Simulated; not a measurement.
# Al2LuSi2, r2SCAN: a self-consistent calculation at fixed positions

Program: an electronic-structure code (development build), plane waves with its own PAW datasets. The cell is a known structure type with other elements put in, at an estimated volume. It was generated, and needn't be a real material.

## Input

Lengths are in Å, energies in eV and positions fractional. Keys for the starting density, mixing and convergence are left out.

```yaml
crystal:
  lattice:
    - [0.0, 4.174009, 0.0]
    - [4.174009, 0.0, 0.0]
    - [2.087005, 2.087005, -4.849802]
  atoms:
    - { symbol: Al, position: [0.75, 0.25, 0.5] }
    - { symbol: Al, position: [0.25, 0.75, 0.5] }
    - { symbol: Lu, position: [0.0, 0.0, 0.0] }
    - { symbol: Si, position: [0.375, 0.375, 0.25] }
    - { symbol: Si, position: [0.625, 0.625, 0.75] }
kpoints:
  mp_grid: { grid: [5, 5, 4], shift: [0.5, 0.5, 0.5] }
magnetization:
  spin_polarized: false
scf:
  occupations: { method: fermi_dirac, width: 0.0259 }
  lower_state_search: "off"
hamiltonian:
  pseudopotentials: { kind: paw }
  xc: r2scan
basis:
  ecutwfc: 500
```

## Result

- Free energy: -17103.1333 eV per cell, -3420.6267 eV per atom (its zero depends on the PAW datasets)
- Energy extrapolated to zero smearing: -17103.1316 eV per cell
- Valence electrons: 39
- k-points at the start of the run: 30
- Spin: not polarised

Electrons near each atom are the smooth valence density's integral over a sphere (radii in Å: Al 1.40, Lu 1.40, Si 1.40). The spheres may overlap, only waves up to 11 Å⁻¹ are summed, and the values aren't ionic charges.

| Atom | Electrons |
|---|---|
| Al 1 | 2.51 |
| Al 2 | 2.51 |
| Lu 3 | 22.82 |
| Si 4 | 3.74 |
| Si 5 | 3.74 |

Long-wave Fourier components of the smooth valence density, as the integral over the cell of the density times exp(-iG·r), in electrons:

| h k l | d, Å | Re | Im |
|---|---|---|---|
| 0 0 1 | 4.850 | 17.7 | 0.00 |
| 0 1 0 | 3.834 | 16.8 | 0.00 |
| 0 1 1 | 3.834 | 16.7 | 0.00 |
| 1 0 0 | 3.834 | 16.8 | 0.00 |
| 1 0 1 | 3.834 | 16.7 | 0.00 |
| 1 1 1 | 2.951 | 18.2 | 0.00 |
| 1 -1 0 | 2.951 | 18.2 | 0.00 |
| 0 1 2 | 2.556 | 16.3 | 0.00 |
| 0 1 -1 | 2.556 | 16.3 | 0.00 |
| 1 0 2 | 2.556 | 16.3 | 0.00 |
| 1 0 -1 | 2.556 | 16.3 | 0.00 |
| 1 1 0 | 2.521 | 15.5 | 0.00 |
| 1 1 2 | 2.521 | 15.6 | 0.00 |
| 1 -1 1 | 2.521 | 15.5 | 0.00 |

This state isn't known to be the ground state.
